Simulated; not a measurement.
# YbSe, r2SCAN: a self-consistent calculation at fixed positions

Program: an electronic-structure code (development build), plane waves with its own PAW datasets. The cell is strained, with displaced atoms. It was generated, and needn't be a real material.

## Input

Lengths are in Å, energies in eV and positions fractional. Keys for the starting density, mixing and convergence are left out.

```yaml
crystal:
  lattice:
    - [-0.004008, 3.012467, 2.93563]
    - [2.927018, 0.013603, 2.918018]
    - [2.934055, 3.001892, 0.006567]
  atoms:
    - { symbol: Yb, position: [0.002754, 0.98661, 0.992107] }
    - { symbol: Se, position: [0.514099, 0.470379, 0.497943] }
kpoints:
  mp_grid: { grid: [5, 5, 5], shift: [0.5, 0.0, 0.5] }
magnetization:
  spin_polarized: false
scf:
  occupations: { method: fermi_dirac, width: 0.09 }
hamiltonian:
  pseudopotentials: { kind: paw }
  xc: r2scan
basis:
  ecutwfc: 500
```

## Result

- Free energy: -19288.4817 eV per cell, -9644.2408 eV per atom (its zero depends on the PAW datasets)
- Energy extrapolated to zero smearing: -19288.4647 eV per cell
- Valence electrons: 40
- k-points at the start of the run: 63
- Spin: not polarised

Electrons near each atom are the smooth valence density's integral over a sphere (radii in Å: Yb 1.40, Se 1.40). The spheres may overlap, only waves up to 11 Å⁻¹ are summed, and the values aren't ionic charges.

| Atom | Electrons |
|---|---|
| Yb 1 | 22.06 |
| Se 2 | 15.22 |

Long-wave Fourier components of the smooth valence density, as its integral over the cell times exp(-iG·r), in electrons:

| h k l | d, Å | Re | Im |
|---|---|---|---|
| 1 0 0 | 3.421 | 5.86 | 0.75 |
| 1 1 1 | 3.414 | 5.77 | 0.75 |
| 0 0 1 | 3.404 | 5.79 | 0.72 |
| 0 1 0 | 3.393 | 5.95 | -0.71 |
| 1 0 1 | 3.000 | 27.4 | -0.30 |
| 0 1 1 | 2.933 | 26.7 | 4.30 |
| 1 1 0 | 2.924 | 26.9 | 2.13 |
| 2 1 1 | 2.102 | 20.7 | 1.43 |
| 1 1 2 | 2.098 | 20.5 | 3.08 |
| 1 -1 0 | 2.096 | 20.3 | -3.48 |
| 0 1 -1 | 2.085 | 20.5 | 1.82 |
| 1 0 -1 | 2.074 | 20.4 | -1.65 |
| 1 2 1 | 2.067 | 19.8 | 4.81 |
| 2 0 1 | 1.805 | 3.83 | 1.29 |

This state isn't known to be the ground state.
